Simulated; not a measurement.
# KGe2S4, HSE06: a self-consistent calculation at fixed positions

Program: an electronic-structure code (development build), plane waves with its own PAW datasets. The cell is a known structure type with other elements put in, at an estimated volume. It was generated, and needn't be a real material.

## Input

Lengths are in Å, energies in eV and positions fractional. Keys for the starting density, mixing and convergence are left out.

```yaml
crystal:
  lattice:
    - [0.0, 3.784708, 0.0]
    - [6.57344, 0.0, 0.0]
    - [-3.173765, 1.892354, -6.162943]
  atoms:
    - { symbol: K, position: [0.5, 0.5, 0.0] }
    - { symbol: Ge, position: [0.242, 0.7673, 0.516] }
    - { symbol: Ge, position: [0.758, 0.2327, 0.484] }
    - { symbol: S, position: [0.87, 0.478, 0.26] }
    - { symbol: S, position: [0.13, 0.522, 0.74] }
    - { symbol: S, position: [0.381, 0.942, 0.238] }
    - { symbol: S, position: [0.619, 0.058, 0.762] }
kpoints:
  mp_grid: { grid: [3, 2, 2], shift: [0, 0, 0] }
magnetization:
  spin_polarized: false
scf:
  occupations: { method: fermi_dirac, width: 0.0231 }
hamiltonian:
  pseudopotentials: { kind: paw }
  xc: hse06
basis:
  ecutwfc: 420
```

## Result

The hybrid ran on the mesh above. Its free energy and density were then corrected to a 5×3×3 mesh, by adding the change that a PBE run showed between the two meshes.

- Free energy: -13739.7436 eV per cell, -1962.8205 eV per atom (its zero depends on the PAW datasets)
- Valence electrons: 61
- k-points at the start of the run: 8
- Spin: not polarised

Electrons near each atom are the smooth valence density's integral over a sphere (radii in Å: K 1.40, Ge 1.40, S 1.32). The spheres may overlap, only waves up to 11 Å⁻¹ are summed, and the values aren't ionic charges.

| Atom | Electrons |
|---|---|
| K 1 | 8.28 |
| Ge 2 | 12.47 |
| Ge 3 | 12.47 |
| S 4 | 5.22 |
| S 5 | 5.22 |
| S 6 | 5.15 |
| S 7 | 5.15 |

Long-wave Fourier components of the smooth valence density, as its integral over the cell times exp(-iG·r), in electrons:

| h k l | d, Å | Re | Im |
|---|---|---|---|
| 0 0 1 | 6.163 | -17.0 | 0.00 |
| 0 1 0 | 5.844 | -5.38 | 0.00 |
| 0 1 -1 | 5.756 | -8.43 | 0.00 |
| 1 0 0 | 3.618 | -5.13 | 0.00 |
| 1 0 1 | 3.618 | -5.12 | 0.00 |
| 0 1 1 | 3.513 | -7.71 | 0.00 |
| 0 1 -2 | 3.455 | -7.55 | 0.00 |
| 0 2 -1 | 3.286 | 19.7 | 0.00 |
| 1 1 0 | 3.280 | 19.3 | 0.00 |
| 1 -1 1 | 3.280 | 19.3 | 0.00 |
| 0 0 2 | 3.082 | 13.4 | 0.00 |
| 0 2 0 | 2.922 | -4.84 | 0.00 |
| 1 -1 0 | 2.906 | -21.9 | 0.00 |
| 1 1 1 | 2.906 | -21.9 | 0.00 |

This state isn't known to be the ground state.
